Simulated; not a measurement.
# Fe10Si6, a composed functional: a self-consistent calculation at fixed positions

Program: an electronic-structure code (development build), plane waves with its own PAW datasets. The cell matches entry 9014156 of the Crystallography Open Database, at 0.986 times its volume per atom.

## Input

Lengths are in Å, energies in eV and positions fractional. Keys for the starting density, mixing and convergence are left out.

```yaml
crystal:
  lattice:
    - [6.50935175, 0.0, 0.0]
    - [-3.25467587, 5.63726858, 0.0]
    - [0.0, 0.0, 4.53580769]
  atoms:
    - { symbol: Fe, position: [0.33333, 0.66667, 0.0] }
    - { symbol: Fe, position: [0.66666, 0.33333, 0.5] }
    - { symbol: Fe, position: [0.66667, 0.33333, 0.0] }
    - { symbol: Fe, position: [0.33334, 0.66667, 0.5] }
    - { symbol: Fe, position: [0.2277, 0.0, 0.25] }
    - { symbol: Fe, position: [0.2277, 0.2277, 0.75] }
    - { symbol: Fe, position: [0.0, 0.2277, 0.25] }
    - { symbol: Fe, position: [0.7723, 0.0, 0.75] }
    - { symbol: Fe, position: [0.7723, 0.7723, 0.25] }
    - { symbol: Fe, position: [0.0, 0.7723, 0.75] }
    - { symbol: Si, position: [0.602, 0.0, 0.25] }
    - { symbol: Si, position: [0.602, 0.602, 0.75] }
    - { symbol: Si, position: [0.0, 0.602, 0.25] }
    - { symbol: Si, position: [0.398, 0.0, 0.75] }
    - { symbol: Si, position: [0.398, 0.398, 0.25] }
    - { symbol: Si, position: [0.0, 0.398, 0.75] }
kpoints:
  mp_grid: { grid: [3, 3, 4], shift: [0.0, 0.0, 0.0] }
magnetization:
  spin_polarized: false
scf:
  occupations: { method: fermi_dirac }
  lower_state_search: "off"
hamiltonian:
  pseudopotentials: { kind: paw }
  xc:
    exchange: { pbe: { weight: 1.0, kappa: 0.728, mu: 0.1573 } }
    correlation: pbesol
basis:
  ecutwfc: 420
```

## Result

- Free energy: -48383.5698 eV per cell, -3023.9731 eV per atom (its zero depends on the PAW datasets)
- Energy extrapolated to zero smearing: -48383.1941 eV per cell
- Valence electrons: 184
- k-points at the start of the run: 9
- Spin: not polarised

Electrons near each atom are the smooth valence density's integral over a sphere (radii in Å: Fe 1.40, Si 1.40). The spheres may overlap, only waves up to 11 Å⁻¹ are summed, and the values aren't ionic charges.

| Atom | Electrons |
|---|---|
| Fe 1 | 16.93 |
| Fe 2 | 16.93 |
| Fe 3 | 16.93 |
| Fe 4 | 16.93 |
| Fe 5 | 16.27 |
| Fe 6 | 16.27 |
| Fe 7 | 16.27 |
| Fe 8 | 16.27 |
| Fe 9 | 16.27 |
| Fe 10 | 16.27 |
| Si 11 | 4.43 |
| Si 12 | 4.43 |
| Si 13 | 4.43 |
| Si 14 | 4.43 |
| Si 15 | 4.43 |
| Si 16 | 4.43 |

Long-wave Fourier components of the smooth valence density, as its integral over the cell times exp(-iG·r), in electrons:

| h k l | d, Å | Re | Im |
|---|---|---|---|
| 1 0 0 | 5.637 | 4.68 | 0.00 |
| 1 -1 0 | 5.637 | 4.68 | 0.00 |
| 0 1 0 | 5.637 | 4.68 | 0.00 |
| 2 -1 0 | 3.255 | 28.3 | 0.00 |
| 1 1 0 | 3.255 | 28.3 | 0.00 |
| 1 -2 0 | 3.255 | 28.3 | 0.00 |
| 2 0 0 | 2.819 | -39.8 | 0.00 |
| 2 -2 0 | 2.819 | -39.8 | 0.00 |
| 0 2 0 | 2.819 | -39.8 | 0.00 |
| 2 -1 1 | 2.644 | 32.9 | 0.00 |
| 2 -1 -1 | 2.644 | -32.9 | 0.00 |
| 1 1 1 | 2.644 | -32.9 | 0.00 |
| 1 1 -1 | 2.644 | 32.9 | 0.00 |
| 1 -2 1 | 2.644 | -32.9 | 0.00 |

This state isn't known to be the ground state.
